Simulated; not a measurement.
# F6PdZn, PBE: a self-consistent calculation at fixed positions

Program: an electronic-structure code (development build), plane waves with its own PAW datasets. The cell is strained, with displaced atoms. It was generated, and needn't be a real material.

## Input

Lengths are in Å, energies in eV and positions fractional. Keys for the starting density, mixing and convergence are left out.

```yaml
crystal:
  lattice:
    - [2.404511, 4.178942, -0.021786]
    - [-2.447931, 4.20401, 0.057707]
    - [-0.05881, -2.775199, 4.484786]
  atoms:
    - { symbol: F, position: [0.247888, 0.621718, 0.77739] }
    - { symbol: F, position: [0.913576, 0.250853, 0.773945] }
    - { symbol: F, position: [0.618372, 0.905644, 0.771871] }
    - { symbol: F, position: [0.759496, 0.373808, 0.222078] }
    - { symbol: F, position: [0.094099, 0.74633, 0.220076] }
    - { symbol: F, position: [0.381224, 0.097777, 0.229159] }
    - { symbol: Pd, position: [0.001565, 0.996961, 0.998663] }
    - { symbol: Zn, position: [0.507362, 0.49469, 0.502659] }
kpoints:
  mp_grid: { grid: [5, 5, 4], shift: [0.0, 0.0, 0.5] }
magnetization:
  spin_polarized: false
scf:
  occupations: { method: fermi_dirac }
  lower_state_search: "off"
hamiltonian:
  pseudopotentials: { kind: paw }
  xc: pbe
basis:
  ecutwfc: 420
```

## Result

- Free energy: -15137.7490 eV per cell, -1892.2186 eV per atom (its zero depends on the PAW datasets)
- Energy extrapolated to zero smearing: -15137.7490 eV per cell
- Valence electrons: 72
- k-points at the start of the run: 50
- Spin: not polarised

Electrons near each atom are the smooth valence density's integral over a sphere (radii in Å: F 0.96, Pd 1.40, Zn 1.40). The spheres may overlap, only waves up to 11 Å⁻¹ are summed, and the values aren't ionic charges.

| Atom | Electrons |
|---|---|
| F 1 | 6.77 |
| F 2 | 6.77 |
| F 3 | 6.77 |
| F 4 | 6.76 |
| F 5 | 6.78 |
| F 6 | 6.77 |
| Pd 7 | 19.09 |
| Zn 8 | 11.55 |

Long-wave Fourier components of the smooth valence density, as the integral over the cell of the density times exp(-iG·r), in electrons:

| h k l | d, Å | Re | Im |
|---|---|---|---|
| 0 0 1 | 4.495 | 10.4 | 0.32 |
| 0 1 0 | 4.062 | 5.29 | -0.30 |
| 1 1 -1 | 3.993 | 5.26 | 0.17 |
| 1 0 0 | 3.966 | 5.78 | 0.03 |
| 1 0 -1 | 3.591 | 24.8 | -0.52 |
| 1 1 0 | 3.573 | 24.1 | -0.06 |
| 0 1 -1 | 3.524 | 24.4 | 0.72 |
| 0 1 1 | 2.676 | 15.2 | 0.62 |
| 1 1 -2 | 2.616 | 16.1 | 0.52 |
| 1 0 1 | 2.594 | 16.0 | -0.68 |
| 1 2 -1 | 2.432 | 3.26 | 0.70 |
| 1 -1 0 | 2.425 | 2.60 | -0.46 |
| 2 1 -1 | 2.411 | 2.89 | -0.06 |
| 1 0 -2 | 2.291 | 0.66 | 0.35 |

This state isn't known to be the ground state.
